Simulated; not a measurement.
# Co3Be4Sn4, a composed functional +U: a self-consistent calculation at fixed positions

Program: an electronic-structure code (development build), plane waves with its own PAW datasets. The cell is a crystal's, with a point defect. It was generated, and needn't be a real material.

## Input

Lengths are in Å, energies in eV and positions fractional. Keys for the starting density, mixing and convergence are left out.

```yaml
crystal:
  lattice:
    - [-2.861724, 5.716446, 2.854608]
    - [2.822299, -2.829366, 5.612076]
    - [2.77925, 2.810853, 0.012268]
  atoms:
    - { symbol: Co, position: [0.280716, 0.366609, 0.851952] }
    - { symbol: Co, position: [0.207815, 0.875607, 0.332957] }
    - { symbol: Co, position: [0.742109, 0.646099, 0.142668] }
    - { symbol: Be, position: [0.120869, 0.164479, 0.477291] }
    - { symbol: Be, position: [0.157289, 0.68451, 0.932754] }
    - { symbol: Be, position: [0.605803, 0.930594, 0.167763] }
    - { symbol: Be, position: [0.623646, 0.451773, 0.730966] }
    - { symbol: Sn, position: [0.038407, 0.024299, 0.957443] }
    - { symbol: Sn, position: [0.041102, 0.513442, 0.533198] }
    - { symbol: Sn, position: [0.494761, 0.758588, 0.785666] }
    - { symbol: Sn, position: [0.518565, 0.22001, 0.187417] }
kpoints:
  mp_grid: { grid: [3, 3, 5], shift: [0.0, 0.5, 0.5] }
magnetization:
  spin_polarized: false
scf:
  occupations: { method: gaussian, width: 0.1043 }
  lower_state_search: "off"
hamiltonian:
  pseudopotentials: { kind: paw }
  xc:
    exchange: { pbe: { weight: 1.0, kappa: 0.808, mu: 0.1661 } }
    correlation: pbe
  hubbard:
    projectors: all-electron-ortho-atomic
    sites: [{ species: Co, l: d, u_eff: 6.09 }]
basis:
  ecutwfc: 420
```

## Result

- Free energy: -39577.0190 eV per cell, -3597.9108 eV per atom (its zero depends on the PAW datasets)
- Energy extrapolated to zero smearing: -39577.0057 eV per cell
- Valence electrons: 115
- k-points at the start of the run: 23
- Spin: not polarised

Electrons near each atom are the smooth valence density's integral over a sphere (radii in Å: Co 1.39, Be 1.31, Sn 1.40). The spheres may overlap, only waves up to 11 Å⁻¹ are summed, and the values aren't ionic charges.

| Atom | Electrons |
|---|---|
| Co 1 | 16.71 |
| Co 2 | 16.97 |
| Co 3 | 16.42 |
| Be 4 | 2.46 |
| Be 5 | 2.44 |
| Be 6 | 2.28 |
| Be 7 | 2.05 |
| Sn 8 | 12.58 |
| Sn 9 | 12.42 |
| Sn 10 | 12.58 |
| Sn 11 | 12.41 |

Eigenvalues of the Hubbard occupation matrices (for one spin):

- Co 1 3d: 0.60 0.70 0.93 0.94 0.94
- Co 2 3d: 0.57 0.81 0.91 0.92 0.93
- Co 3 3d: 0.26 0.90 0.93 0.96 0.97

Long-wave Fourier components of the smooth valence density, as its integral over the cell times exp(-iG·r), in electrons:

| h k l | d, Å | Re | Im |
|---|---|---|---|
| 0 1 0 | 6.779 | -6.01 | 11.7 |
| 1 0 0 | 6.584 | -0.70 | -20.5 |
| 1 -1 0 | 5.210 | 13.9 | -12.5 |
| 1 1 0 | 4.352 | -8.10 | -5.96 |
| 1 0 1 | 3.799 | 2.40 | 7.14 |
| 0 0 1 | 3.772 | 16.1 | -6.41 |
| 0 2 0 | 3.390 | -4.45 | 7.16 |
| 1 -1 1 | 3.388 | -5.58 | 10.7 |
| 0 1 1 | 3.372 | 10.6 | -17.2 |
| 2 0 0 | 3.292 | -4.19 | -15.8 |
| 1 -2 0 | 3.259 | -3.92 | -4.19 |
| 1 1 1 | 3.245 | -5.04 | -5.42 |
| 0 1 -1 | 3.226 | -5.80 | 4.90 |
| 2 -1 0 | 3.193 | 3.57 | 2.24 |

This state isn't known to be the ground state.
